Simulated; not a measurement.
# NH3, a composed functional: a self-consistent calculation at fixed positions

Program: an electronic-structure code (development build), plane waves with its own PAW datasets. The system is an isolated atom, molecule or cluster in a periodic box.

## Input

Lengths are in Å, energies in eV and positions fractional. Keys for the starting density, mixing and convergence are left out.

```yaml
crystal:
  lattice:
    - [9.037099, 0.0, 0.0]
    - [0.0, 8.668364, 0.0]
    - [0.0, 0.0, 8.687683]
  atoms:
    - { symbol: "N", position: [0.533281469, 0.53864886, 0.449641288] }
    - { symbol: H, position: [0.542712624, 0.565640585, 0.56660648] }
    - { symbol: H, position: [0.416636558, 0.517108484, 0.437911885] }
    - { symbol: H, position: [0.583363442, 0.434359415, 0.43339352] }
kpoints:
  mp_grid: { grid: [1, 1, 1], shift: [0.0, 0.0, 0.0] }
magnetization:
  spin_polarized: false
scf:
  occupations: { method: gaussian, width: 0.1374 }
  lower_state_search: "off"
hamiltonian:
  pseudopotentials: { kind: paw }
  xc: { exchange: rpbe, correlation: lda }
basis:
  ecutwfc: 420
```

## Result

- Free energy: -443.0534 eV per cell, -110.7633 eV per atom (its zero depends on the PAW datasets)
- Energy extrapolated to zero smearing: -443.0534 eV per cell
- Valence electrons: 8
- k-points at the start of the run: 1
- Spin: not polarised

Electrons near each atom are the smooth valence density's integral over a sphere (radii in Å: N 1.02, H 0.66). The spheres may overlap, only waves up to 11 Å⁻¹ are summed, and the values aren't ionic charges.

| Atom | Electrons |
|---|---|
| N 1 | 5.34 |
| H 2 | 0.92 |
| H 3 | 0.88 |
| H 4 | 0.97 |

Long-wave Fourier components of the smooth valence density, as its integral over the cell times exp(-iG·r), in electrons:

| h k l | d, Å | Re | Im |
|---|---|---|---|
| 1 0 0 | 9.037 | -7.26 | 1.31 |
| 0 0 1 | 8.688 | -7.10 | -1.95 |
| 0 1 0 | 8.668 | -7.25 | 1.38 |
| 1 0 1 | 6.263 | 6.74 | 0.59 |
| 1 0 -1 | 6.263 | 6.17 | -2.91 |
| 1 1 0 | 6.256 | 6.41 | -2.44 |
| 1 -1 0 | 6.256 | 6.77 | 0.13 |
| 0 1 1 | 6.136 | 6.69 | 0.56 |
| 0 1 -1 | 6.136 | 6.21 | -2.99 |
| 1 1 1 | 5.077 | -6.18 | 0.56 |
| 1 1 -1 | 5.077 | -5.24 | 3.76 |
| 1 -1 1 | 5.077 | -6.06 | -1.71 |
| 1 -1 -1 | 5.077 | -6.01 | 1.48 |
| 2 0 0 | 4.519 | 5.42 | -2.19 |

This state isn't known to be the ground state.
